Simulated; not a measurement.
# Na2MgC2O6, a composed functional: a self-consistent calculation at fixed positions

Program: an electronic-structure code (development build), plane waves with its own PAW datasets. The cell is strained, with displaced atoms. It was generated, and needn't be a real material.

## Input

Lengths are in Å, energies in eV and positions fractional. Keys for the starting density, mixing and convergence are left out.

```yaml
crystal:
  lattice:
    - [2.477989, 4.311738, -0.090744]
    - [-2.460216, 4.301476, 0.040068]
    - [-0.150701, -2.903449, 4.979415]
  atoms:
    - { symbol: Na, position: [0.196212, 0.207201, 0.609687] }
    - { symbol: Na, position: [0.793914, 0.794235, 0.402265] }
    - { symbol: Mg, position: [0.003375, 0.006887, 0.003706] }
    - { symbol: C, position: [0.600735, 0.588094, 0.775917] }
    - { symbol: C, position: [0.409431, 0.418995, 0.216041] }
    - { symbol: O, position: [0.793037, 0.284213, 0.758079] }
    - { symbol: O, position: [0.669783, 0.786703, 0.758185] }
    - { symbol: O, position: [0.305029, 0.654605, 0.771075] }
    - { symbol: O, position: [0.206604, 0.706656, 0.225712] }
    - { symbol: O, position: [0.319688, 0.198346, 0.215272] }
    - { symbol: O, position: [0.713734, 0.320263, 0.224925] }
kpoints:
  mp_grid: { grid: [5, 4, 4], shift: [0.0, 0.5, 0.5] }
magnetization:
  spin_polarized: false
scf:
  occupations: { method: cold, width: 0.0302 }
  lower_state_search: "off"
hamiltonian:
  pseudopotentials: { kind: paw }
  xc: { exchange: { rpbe: 0.83, b88: 0.17 }, correlation: vwn5 }
basis:
  ecutwfc: 420
```

## Result

- Free energy: -8921.7943 eV per cell, -811.0722 eV per atom (its zero depends on the PAW datasets)
- Energy extrapolated to zero smearing: -8921.7943 eV per cell
- Valence electrons: 72
- k-points at the start of the run: 40
- Spin: not polarised

Electrons near each atom are the smooth valence density's integral over a sphere (radii in Å: Na 1.40, Mg 1.40, C 1.06, O 0.95). The spheres may overlap, only waves up to 11 Å⁻¹ are summed, and the values aren't ionic charges.

| Atom | Electrons |
|---|---|
| Na 1 | 8.44 |
| Na 2 | 8.41 |
| Mg 3 | 10.20 |
| C 4 | 5.93 |
| C 5 | 5.66 |
| O 6 | 6.05 |
| O 7 | 6.10 |
| O 8 | 6.00 |
| O 9 | 6.09 |
| O 10 | 5.96 |
| O 11 | 6.01 |

Long-wave Fourier components of the smooth valence density, as the integral over the cell of the density times exp(-iG·r), in electrons:

| h k l | d, Å | Re | Im |
|---|---|---|---|
| 0 0 1 | 4.957 | 1.36 | 0.52 |
| 0 1 0 | 4.154 | 2.63 | -0.68 |
| 1 1 -1 | 4.150 | 4.98 | 0.35 |
| 1 0 0 | 4.061 | 3.26 | 0.10 |
| 1 0 -1 | 3.804 | 6.23 | -1.14 |
| 1 1 0 | 3.707 | 6.44 | -1.29 |
| 0 1 -1 | 3.639 | 5.72 | -0.21 |
| 0 1 1 | 2.865 | 1.45 | -1.83 |
| 1 1 -2 | 2.831 | 0.19 | 0.53 |
| 1 0 1 | 2.736 | 0.48 | -2.04 |
| 1 0 -2 | 2.508 | 26.7 | 0.55 |
| 2 1 -1 | 2.485 | 14.3 | 0.51 |
| 0 0 2 | 2.478 | -15.9 | -2.95 |
| 1 2 -1 | 2.477 | 12.3 | -0.12 |

This state isn't known to be the ground state.
